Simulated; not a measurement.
# Ca4Se4, B3LYP: a self-consistent calculation at fixed positions

Program: an electronic-structure code (development build), plane waves with its own PAW datasets. The cell is strained, with displaced atoms. It was generated, and needn't be a real material.

## Input

Lengths are in Å, energies in eV and positions fractional. Keys for the starting density, mixing and convergence are left out.

```yaml
crystal:
  lattice:
    - [-5.969201, 0.025446, 0.032413]
    - [-0.032413, -0.018618, 6.225176]
    - [2.942948, 5.968321, 3.077764]
  atoms:
    - { symbol: Ca, position: [0.994701, 0.016592, 0.992544] }
    - { symbol: Ca, position: [0.506237, 0.438712, 0.060522] }
    - { symbol: Ca, position: [0.741531, 0.797877, 0.476395] }
    - { symbol: Ca, position: [0.210137, 0.255227, 0.535866] }
    - { symbol: Se, position: [0.759308, 0.182769, 0.511596] }
    - { symbol: Se, position: [0.230676, 0.758358, 0.546663] }
    - { symbol: Se, position: [0.106704, 0.421229, 0.077757] }
    - { symbol: Se, position: [0.454904, 0.956624, 0.961142] }
kpoints:
  mp_grid: { grid: [2, 2, 2], shift: [0, 0, 0] }
magnetization:
  spin_polarized: false
scf:
  occupations: { method: fermi_dirac }
hamiltonian:
  pseudopotentials: { kind: paw }
  xc: b3lyp
basis:
  ecutwfc: 420
```

## Result

The hybrid ran on the mesh above. Its free energy and density were then corrected to a 4×3×3 mesh, by adding the change that a BLYP run showed between the two meshes.

- Free energy: -29223.5179 eV per cell, -3652.9397 eV per atom (its zero depends on the PAW datasets)
- Valence electrons: 104
- k-points at the start of the run: 8
- Spin: not polarised

Electrons near each atom are the smooth valence density's integral over a sphere (radii in Å: Ca 1.40, Se 1.40). The spheres may overlap, only waves up to 11 Å⁻¹ are summed, and the values aren't ionic charges.

| Atom | Electrons |
|---|---|
| Ca 1 | 8.35 |
| Ca 2 | 8.58 |
| Ca 3 | 8.49 |
| Ca 4 | 8.52 |
| Se 5 | 15.29 |
| Se 6 | 15.10 |
| Se 7 | 15.22 |
| Se 8 | 15.16 |

Long-wave Fourier components of the smooth valence density, as its integral over the cell times exp(-iG·r), in electrons:

| h k l | d, Å | Re | Im |
|---|---|---|---|
| 0 0 1 | 5.990 | -1.79 | -0.12 |
| 0 1 0 | 5.538 | 10.4 | -5.91 |
| 0 1 1 | 5.510 | -10.9 | 6.28 |
| 1 0 0 | 5.361 | 1.60 | -12.1 |
| 1 0 -1 | 5.324 | -9.67 | -7.87 |
| 1 1 0 | 4.331 | 1.22 | 3.14 |
| 1 -1 -1 | 4.285 | 1.80 | 7.47 |
| 1 1 1 | 3.513 | -16.3 | -3.10 |
| 1 1 -1 | 3.507 | -22.8 | -13.1 |
| 1 -1 0 | 3.503 | -15.5 | 16.8 |
| 1 -1 -2 | 3.468 | -19.6 | 10.4 |
| 0 1 -1 | 3.371 | 0.21 | -15.3 |
| 0 1 2 | 3.352 | 5.89 | 14.6 |
| 1 0 1 | 3.332 | -3.50 | -13.7 |

This state isn't known to be the ground state.
